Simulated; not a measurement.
# Ge14K2, r2SCAN: a self-consistent calculation at fixed positions

Program: an electronic-structure code (development build), plane waves with its own PAW datasets. The cell is a known structure type with other elements put in, then strained and with its atoms displaced. It was generated, and needn't be a real material.

## Input

Lengths are in Å, energies in eV and positions fractional. Keys for the starting density, mixing and convergence are left out.

```yaml
crystal:
  lattice:
    - [6.583802, 0.074883, 0.033727]
    - [-3.227051, 5.558781, -0.03464]
    - [-3.22096, 1.797946, 9.606627]
  atoms:
    - { symbol: Ge, position: [0.470076, 0.544357, 0.395062] }
    - { symbol: Ge, position: [0.527397, 0.454742, 0.619636] }
    - { symbol: Ge, position: [0.198709, 0.769398, 0.231505] }
    - { symbol: Ge, position: [0.226569, 0.204225, 0.232907] }
    - { symbol: Ge, position: [0.812899, 0.77694, 0.238783] }
    - { symbol: Ge, position: [0.770874, 0.216187, 0.767905] }
    - { symbol: Ge, position: [0.231811, 0.244396, 0.76764] }
    - { symbol: Ge, position: [0.804405, 0.806521, 0.766255] }
    - { symbol: Ge, position: [0.815066, 0.200794, 0.06087] }
    - { symbol: Ge, position: [0.799915, 0.598395, 0.049999] }
    - { symbol: Ge, position: [0.420881, 0.186392, 0.044165] }
    - { symbol: Ge, position: [0.17783, 0.808966, 0.939679] }
    - { symbol: Ge, position: [0.570516, 0.819779, 0.956962] }
    - { symbol: Ge, position: [0.193828, 0.417931, 0.94486] }
    - { symbol: K, position: [0.816466, 0.198849, 0.407927] }
    - { symbol: K, position: [0.213353, 0.824174, 0.586319] }
kpoints:
  mp_grid: { grid: [3, 4, 2], shift: [0.5, 0.0, 0.5] }
magnetization:
  spin_polarized: false
scf:
  occupations: { method: cold, width: 0.16 }
  lower_state_search: "off"
hamiltonian:
  pseudopotentials: { kind: paw }
  xc: r2scan
basis:
  ecutwfc: 500
```

## Result

- Free energy: -63318.1200 eV per cell, -3957.3825 eV per atom (its zero depends on the PAW datasets)
- Energy extrapolated to zero smearing: -63318.1148 eV per cell
- Valence electrons: 214
- k-points at the start of the run: 12
- Spin: not polarised

Electrons near each atom are the smooth valence density's integral over a sphere (radii in Å: Ge 1.40, K 1.40). The spheres may overlap, only waves up to 11 Å⁻¹ are summed, and the values aren't ionic charges.

| Atom | Electrons |
|---|---|
| Ge 1 | 13.06 |
| Ge 2 | 13.24 |
| Ge 3 | 12.88 |
| Ge 4 | 12.84 |
| Ge 5 | 12.95 |
| Ge 6 | 12.83 |
| Ge 7 | 12.95 |
| Ge 8 | 12.85 |
| Ge 9 | 13.07 |
| Ge 10 | 13.25 |
| Ge 11 | 13.21 |
| Ge 12 | 13.17 |
| Ge 13 | 13.16 |
| Ge 14 | 13.20 |
| K 15 | 7.85 |
| K 16 | 7.87 |

Long-wave Fourier components of the smooth valence density, as its integral over the cell times exp(-iG·r), in electrons:

| h k l | d, Å | Re | Im |
|---|---|---|---|
| 0 0 1 | 9.629 | 49.8 | 0.92 |
| 1 0 0 | 5.628 | -5.73 | -1.76 |
| 1 -1 -1 | 5.502 | -4.36 | -1.80 |
| 0 1 0 | 5.500 | -6.34 | -0.08 |
| 1 0 -1 | 5.317 | 18.8 | 4.46 |
| 1 -1 0 | 5.257 | 26.2 | -4.54 |
| 0 1 1 | 5.206 | 24.2 | -0.12 |
| 0 0 2 | 4.814 | -3.90 | 1.00 |
| 1 0 1 | 4.502 | 5.23 | -4.19 |
| 0 1 -1 | 4.437 | 0.15 | 0.54 |
| 1 -1 -2 | 4.408 | 3.58 | 4.48 |
| 1 0 -2 | 4.057 | -31.6 | -1.82 |
| 1 -1 1 | 4.052 | -24.3 | -1.01 |
| 0 1 2 | 4.006 | -24.8 | 1.11 |

This state isn't known to be the ground state.
